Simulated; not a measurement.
# Cl6Gd2, a composed functional: a self-consistent calculation at fixed positions

Program: an electronic-structure code (development build), plane waves with its own PAW datasets. The cell is a known structure type with other elements put in, at an estimated volume. It was generated, and needn't be a real material.

## Input

Lengths are in Å, energies in eV and positions fractional. Keys for the starting density, mixing and convergence are left out.

```yaml
crystal:
  lattice:
    - [3.25404836, 5.63617199, 0.0]
    - [-3.25404836, 5.63617199, 0.0]
    - [0.0, -3.75744734, 6.04187724]
  atoms:
    - { symbol: Cl, position: [0.082, 0.4153, 0.246] }
    - { symbol: Cl, position: [0.7487, 0.082, 0.246] }
    - { symbol: Cl, position: [0.4153, 0.7487, 0.246] }
    - { symbol: Cl, position: [0.918, 0.5847, 0.754] }
    - { symbol: Cl, position: [0.2513, 0.918, 0.754] }
    - { symbol: Cl, position: [0.5847, 0.2513, 0.754] }
    - { symbol: Gd, position: [0.3333, 0.3333, 0.9999] }
    - { symbol: Gd, position: [0.6667, 0.6667, 0.0001] }
kpoints:
  mp_grid: { grid: [4, 4, 3], shift: [0.5, 0.5, 0.5] }
magnetization:
  spin_polarized: false
scf:
  occupations: { method: methfessel_paxton, width: 0.203 }
  lower_state_search: "off"
hamiltonian:
  pseudopotentials: { kind: paw }
  xc: { exchange: rpw86, correlation: none }
basis:
  ecutwfc: 420
```

## Result

- Free energy: -25056.2828 eV per cell, -3132.0354 eV per atom (its zero depends on the PAW datasets)
- Energy extrapolated to zero smearing: -25056.2864 eV per cell
- Valence electrons: 78
- k-points at the start of the run: 24
- Spin: not polarised

Electrons near each atom are the smooth valence density's integral over a sphere (radii in Å: Cl 1.28, Gd 1.40). The spheres may overlap, only waves up to 11 Å⁻¹ are summed, and the values aren't ionic charges.

| Atom | Electrons |
|---|---|
| Cl 1 | 6.25 |
| Cl 2 | 6.25 |
| Cl 3 | 6.25 |
| Cl 4 | 6.25 |
| Cl 5 | 6.25 |
| Cl 6 | 6.25 |
| Gd 7 | 15.81 |
| Gd 8 | 15.81 |

Long-wave Fourier components of the smooth valence density, as the integral over the cell of the density times exp(-iG·r), in electrons:

| h k l | d, Å | Re | Im |
|---|---|---|---|
| 0 0 1 | 6.042 | 31.1 | 0.00 |
| 0 1 0 | 5.382 | -14.5 | 0.00 |
| 1 1 -1 | 5.382 | -14.5 | 0.00 |
| 1 0 0 | 5.382 | -14.5 | 0.00 |
| 1 1 0 | 4.786 | -13.8 | 0.00 |
| 0 1 -1 | 4.786 | -13.8 | 0.00 |
| 1 0 -1 | 4.786 | -13.8 | 0.00 |
| 0 1 1 | 3.532 | -11.7 | 0.00 |
| 1 1 -2 | 3.532 | -11.7 | 0.00 |
| 1 0 1 | 3.532 | -11.7 | 0.00 |
| 1 2 -1 | 3.254 | 10.5 | 0.00 |
| 1 -1 0 | 3.254 | 10.5 | 0.00 |
| 2 1 -1 | 3.254 | 10.5 | 0.00 |
| 1 1 1 | 3.049 | -10.6 | 0.00 |

This state isn't known to be the ground state. Spin polarisation was switched off, and a magnetic state may lie much lower.
